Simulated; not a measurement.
# La8P8, a composed functional: a self-consistent calculation at fixed positions

Program: an electronic-structure code (development build), plane waves with its own PAW datasets. The cell is a slab in vacuum. It was generated, and needn't be a real material.

## Input

Lengths are in Å, energies in eV and positions fractional. Keys for the starting density, mixing and convergence are left out.

```yaml
crystal:
  lattice:
    - [4.215735, 0.0, 0.0]
    - [-2.127061, 6.987552, 0.0]
    - [0.0, 0.0, 23.647649]
  atoms:
    - { symbol: La, position: [0.155885, 0.672734, 0.050818] }
    - { symbol: La, position: [0.454641, 0.202631, 0.132038] }
    - { symbol: La, position: [0.67616, 0.695257, 0.210647] }
    - { symbol: La, position: [0.948754, 0.25452, 0.272264] }
    - { symbol: La, position: [0.275746, 0.825975, 0.3725] }
    - { symbol: La, position: [0.594697, 0.367332, 0.433293] }
    - { symbol: La, position: [0.744207, 0.938387, 0.500227] }
    - { symbol: La, position: [0.125557, 0.455236, 0.593182] }
    - { symbol: P, position: [0.554966, 0.37908, 0.030792] }
    - { symbol: P, position: [0.820993, 0.893173, 0.108153] }
    - { symbol: P, position: [0.158976, 0.515997, 0.173795] }
    - { symbol: P, position: [0.37561, 0.001297, 0.240506] }
    - { symbol: P, position: [0.573726, 0.562902, 0.329503] }
    - { symbol: P, position: [0.858705, 0.103437, 0.383799] }
    - { symbol: P, position: [0.192981, 0.623504, 0.471829] }
    - { symbol: P, position: [0.438817, 0.199061, 0.53637] }
kpoints:
  mp_grid: { grid: [5, 3, 1], shift: [0.0, 0.0, 0.0] }
magnetization:
  spin_polarized: false
scf:
  occupations: { method: fermi_dirac, width: 0.0806 }
  lower_state_search: "off"
hamiltonian:
  pseudopotentials: { kind: paw }
  xc: { exchange: slater, correlation: none }
basis:
  ecutwfc: 420
```

## Result

- Free energy: -52977.1150 eV per cell, -3311.0697 eV per atom (its zero depends on the PAW datasets)
- Energy extrapolated to zero smearing: -52976.9880 eV per cell
- Valence electrons: 128
- k-points at the start of the run: 8
- Spin: not polarised

Electrons near each atom are the smooth valence density's integral over a sphere (radii in Å: La 1.40, P 1.39). The spheres may overlap, only waves up to 11 Å⁻¹ are summed, and the values aren't ionic charges.

| Atom | Electrons |
|---|---|
| La 1 | 8.17 |
| La 2 | 8.21 |
| La 3 | 8.46 |
| La 4 | 8.23 |
| La 5 | 8.29 |
| La 6 | 8.31 |
| La 7 | 8.22 |
| La 8 | 8.08 |
| P 9 | 4.26 |
| P 10 | 4.43 |
| P 11 | 4.76 |
| P 12 | 4.48 |
| P 13 | 4.43 |
| P 14 | 4.62 |
| P 15 | 4.56 |
| P 16 | 4.50 |

Long-wave Fourier components of the smooth valence density, as its integral over the cell times exp(-iG·r), in electrons:

| h k l | d, Å | Re | Im |
|---|---|---|---|
| 0 0 1 | 23.648 | -22.9 | -59.4 |
| 0 0 2 | 11.824 | 13.8 | -12.3 |
| 0 0 3 | 7.883 | -12.0 | -7.98 |
| 0 1 0 | 6.988 | -8.79 | -1.03 |
| 0 1 1 | 6.701 | 0.00 | 3.03 |
| 0 1 -1 | 6.701 | -5.06 | 7.87 |
| 0 1 2 | 6.016 | -5.06 | 8.26 |
| 0 1 -2 | 6.016 | -0.80 | -6.09 |
| 0 0 4 | 5.912 | 0.89 | -5.27 |
| 0 1 3 | 5.229 | -0.61 | -1.61 |
| 0 1 -3 | 5.229 | -13.3 | 5.62 |
| 0 0 5 | 4.729 | 5.27 | -5.63 |
| 0 1 4 | 4.513 | -0.05 | 2.47 |
| 0 1 -4 | 4.513 | 3.03 | 0.86 |

This state isn't known to be the ground state.
